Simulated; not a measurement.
# N2PCH7, r2SCAN: a self-consistent calculation at fixed positions

Program: an electronic-structure code (development build), plane waves with its own PAW datasets. The system is an isolated atom, molecule or cluster in a periodic box.

## Input

Lengths are in Å, energies in eV and positions fractional. Keys for the starting density, mixing and convergence are left out.

```yaml
crystal:
  lattice:
    - [15.478745, 0.0, 0.0]
    - [0.0, 13.56631, 0.0]
    - [0.0, 0.0, 14.149681]
  atoms:
    - { symbol: "N", position: [0.481170836, 0.554168261, 0.50721944] }
    - { symbol: "N", position: [0.509799745, 0.450129021, 0.526015358] }
    - { symbol: P, position: [0.590404218, 0.469818686, 0.61585229] }
    - { symbol: C, position: [0.400791725, 0.53289846, 0.452294392] }
    - { symbol: H, position: [0.525525918, 0.579770502, 0.449337924] }
    - { symbol: H, position: [0.544443513, 0.426666959, 0.464254189] }
    - { symbol: H, position: [0.648836695, 0.40066662, 0.582176271] }
    - { symbol: H, position: [0.628180774, 0.548142079, 0.576490312] }
    - { symbol: H, position: [0.37177187, 0.59933338, 0.43307308] }
    - { symbol: H, position: [0.416902562, 0.487775912, 0.38414771] }
    - { symbol: H, position: [0.351163305, 0.494018783, 0.49546652] }
kpoints:
  mp_grid: { grid: [1, 1, 1], shift: [0.0, 0.0, 0.0] }
magnetization:
  spin_polarized: false
scf:
  occupations: { method: fixed }
  lower_state_search: "off"
hamiltonian:
  pseudopotentials: { kind: paw }
  xc: r2scan
basis:
  ecutwfc: 500
```

## Result

- Free energy: -1890.9048 eV per cell, -171.9004 eV per atom (its zero depends on the PAW datasets)
- Valence electrons: 26
- k-points at the start of the run: 1
- Spin: not polarised

Electrons near each atom are the smooth valence density's integral over a sphere (radii in Å: N 1.02, P 1.39, C 1.06, H 0.66). The spheres may overlap, only waves up to 11 Å⁻¹ are summed, and the values aren't ionic charges.

| Atom | Electrons |
|---|---|
| N 1 | 5.26 |
| N 2 | 5.24 |
| P 3 | 5.31 |
| C 4 | 4.61 |
| H 5 | 0.82 |
| H 6 | 0.88 |
| H 7 | 0.78 |
| H 8 | 0.83 |
| H 9 | 0.95 |
| H 10 | 0.80 |
| H 11 | 0.85 |

Long-wave Fourier components of the smooth valence density, as its integral over the cell times exp(-iG·r), in electrons:

| h k l | d, Å | Re | Im |
|---|---|---|---|
| 1 0 0 | 15.479 | -22.4 | -0.11 |
| 0 0 1 | 14.150 | -23.2 | 2.58 |
| 0 1 0 | 13.566 | -23.9 | 0.22 |
| 1 0 1 | 10.444 | 16.5 | -1.40 |
| 1 0 -1 | 10.444 | 23.6 | 2.82 |
| 1 1 0 | 10.202 | 22.4 | 0.00 |
| 1 -1 0 | 10.202 | 18.8 | 0.44 |
| 0 1 1 | 9.793 | 22.7 | -2.80 |
| 0 1 -1 | 9.793 | 20.0 | 1.91 |
| 1 1 1 | 8.275 | -17.8 | 1.75 |
| 1 1 -1 | 8.275 | -22.3 | -2.48 |
| 1 -1 1 | 8.275 | -12.7 | 0.59 |
| 1 -1 -1 | 8.275 | -21.2 | -2.92 |
| 2 0 0 | 7.739 | 13.8 | 0.30 |

This state isn't known to be the ground state.
